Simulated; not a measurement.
# Ge4Zr4Pt4, PBE: a self-consistent calculation at fixed positions

Program: an electronic-structure code (development build), plane waves with its own PAW datasets. The cell is a known structure type with other elements put in, then strained and with its atoms displaced. It was generated, and needn't be a real material.

## Input

Lengths are in Å, energies in eV and positions fractional. Keys for the starting density, mixing and convergence are left out.

```yaml
crystal:
  lattice:
    - [6.469352, -0.011508, 0.013474]
    - [-0.006824, 3.839328, -0.004881]
    - [0.015443, -0.009435, 7.455739]
  atoms:
    - { symbol: Ge, position: [0.726209, 0.231946, 0.637862] }
    - { symbol: Ge, position: [0.724003, 0.765543, 0.121721] }
    - { symbol: Ge, position: [0.255789, 0.264866, 0.899018] }
    - { symbol: Ge, position: [0.262934, 0.701944, 0.327279] }
    - { symbol: Zr, position: [0.015229, 0.220242, 0.184085] }
    - { symbol: Zr, position: [0.487314, 0.75168, 0.666933] }
    - { symbol: Zr, position: [0.547707, 0.218432, 0.324233] }
    - { symbol: Zr, position: [0.92862, 0.693472, 0.804772] }
    - { symbol: Pt, position: [0.156652, 0.241326, 0.586721] }
    - { symbol: Pt, position: [0.369884, 0.784036, 0.047618] }
    - { symbol: Pt, position: [0.663755, 0.208445, 0.951636] }
    - { symbol: Pt, position: [0.845515, 0.763639, 0.419891] }
kpoints:
  mp_grid: { grid: [3, 5, 3], shift: [0.0, 0.5, 0.0] }
magnetization:
  spin_polarized: false
scf:
  occupations: { method: fermi_dirac }
  lower_state_search: "off"
hamiltonian:
  pseudopotentials: { kind: paw }
  xc: pbe
basis:
  ecutwfc: 420
```

## Result

- Free energy: -84012.7317 eV per cell, -7001.0610 eV per atom (its zero depends on the PAW datasets)
- Energy extrapolated to zero smearing: -84012.6611 eV per cell
- Valence electrons: 176
- k-points at the start of the run: 23
- Spin: not polarised

Electrons near each atom are the smooth valence density's integral over a sphere (radii in Å: Ge 1.40, Zr 1.40, Pt 1.40). The spheres may overlap, only waves up to 11 Å⁻¹ are summed, and the values aren't ionic charges.

| Atom | Electrons |
|---|---|
| Ge 1 | 13.94 |
| Ge 2 | 14.34 |
| Ge 3 | 13.77 |
| Ge 4 | 13.69 |
| Zr 5 | 10.34 |
| Zr 6 | 10.37 |
| Zr 7 | 10.45 |
| Zr 8 | 10.33 |
| Pt 9 | 17.11 |
| Pt 10 | 17.69 |
| Pt 11 | 17.70 |
| Pt 12 | 17.37 |

Long-wave Fourier components of the smooth valence density, as the integral over the cell of the density times exp(-iG·r), in electrons:

| h k l | d, Å | Re | Im |
|---|---|---|---|
| 0 0 1 | 7.456 | 6.05 | -2.23 |
| 1 0 0 | 6.469 | -7.31 | 7.24 |
| 1 0 1 | 4.896 | -17.0 | -0.59 |
| 1 0 -1 | 4.876 | -16.0 | -2.26 |
| 0 1 0 | 3.839 | 6.40 | -0.56 |
| 0 0 2 | 3.728 | 10.9 | -3.95 |
| 0 1 -1 | 3.417 | -21.3 | 2.40 |
| 0 1 1 | 3.410 | 28.6 | -2.07 |
| 1 -1 0 | 3.307 | -1.95 | 10.3 |
| 1 1 0 | 3.296 | -7.28 | 2.73 |
| 1 0 2 | 3.236 | 0.07 | 3.20 |
| 2 0 0 | 3.235 | -32.1 | -1.24 |
| 1 0 -2 | 3.224 | -12.9 | -1.88 |
| 1 -1 1 | 3.028 | -4.89 | 3.80 |

This state isn't known to be the ground state.
